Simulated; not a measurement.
# SrF2, r2SCAN: a self-consistent calculation at fixed positions

Program: an electronic-structure code (development build), plane waves with its own PAW datasets. The system is an isolated atom, molecule or cluster in a periodic box.

## Input

Lengths are in Å, energies in eV and positions fractional. Keys for the starting density, mixing and convergence are left out.

```yaml
crystal:
  lattice:
    - [13.238446, 0.0, 0.0]
    - [0.0, 13.728202, 0.0]
    - [0.0, 0.0, 14.246345]
  atoms:
    - { symbol: Sr, position: [0.498598367, 0.501886131, 0.499545767] }
    - { symbol: F, position: [0.413033853, 0.398298812, 0.383812598] }
    - { symbol: F, position: [0.586966147, 0.601701188, 0.616187402] }
kpoints:
  mp_grid: { grid: [1, 1, 1], shift: [0.0, 0.0, 0.0] }
magnetization:
  spin_polarized: false
scf:
  occupations: { method: fermi_dirac }
  lower_state_search: "off"
hamiltonian:
  pseudopotentials: { kind: paw }
  xc: r2scan
basis:
  ecutwfc: 500
```

## Result

- Free energy: -5176.2093 eV per cell, -1725.4031 eV per atom (its zero depends on the PAW datasets)
- Energy extrapolated to zero smearing: -5176.2093 eV per cell
- Valence electrons: 24
- k-points at the start of the run: 1
- Spin: not polarised

Electrons near each atom are the smooth valence density's integral over a sphere (radii in Å: Sr 1.40, F 0.96). The spheres may overlap, only waves up to 11 Å⁻¹ are summed, and the values aren't ionic charges.

| Atom | Electrons |
|---|---|
| Sr 1 | 7.91 |
| F 2 | 6.66 |
| F 3 | 6.66 |

Long-wave Fourier components of the smooth valence density, as its integral over the cell times exp(-iG·r), in electrons:

| h k l | d, Å | Re | Im |
|---|---|---|---|
| 0 0 1 | 14.246 | -19.6 | -0.02 |
| 0 1 0 | 13.728 | -20.5 | 0.10 |
| 1 0 0 | 13.238 | -21.2 | -0.07 |
| 0 1 1 | 9.885 | 11.0 | -0.07 |
| 0 1 -1 | 9.885 | 23.0 | -0.12 |
| 1 0 1 | 9.698 | 12.4 | 0.09 |
| 1 0 -1 | 9.698 | 22.8 | 0.05 |
| 1 1 0 | 9.529 | 13.6 | -0.02 |
| 1 -1 0 | 9.529 | 22.9 | 0.17 |
| 1 1 1 | 7.921 | -2.77 | 0.00 |
| 1 1 -1 | 7.921 | -21.0 | 0.05 |
| 1 -1 1 | 7.921 | -19.6 | -0.18 |
| 1 -1 -1 | 7.921 | -17.8 | -0.14 |
| 0 0 2 | 7.123 | 9.26 | 0.04 |

This state isn't known to be the ground state.
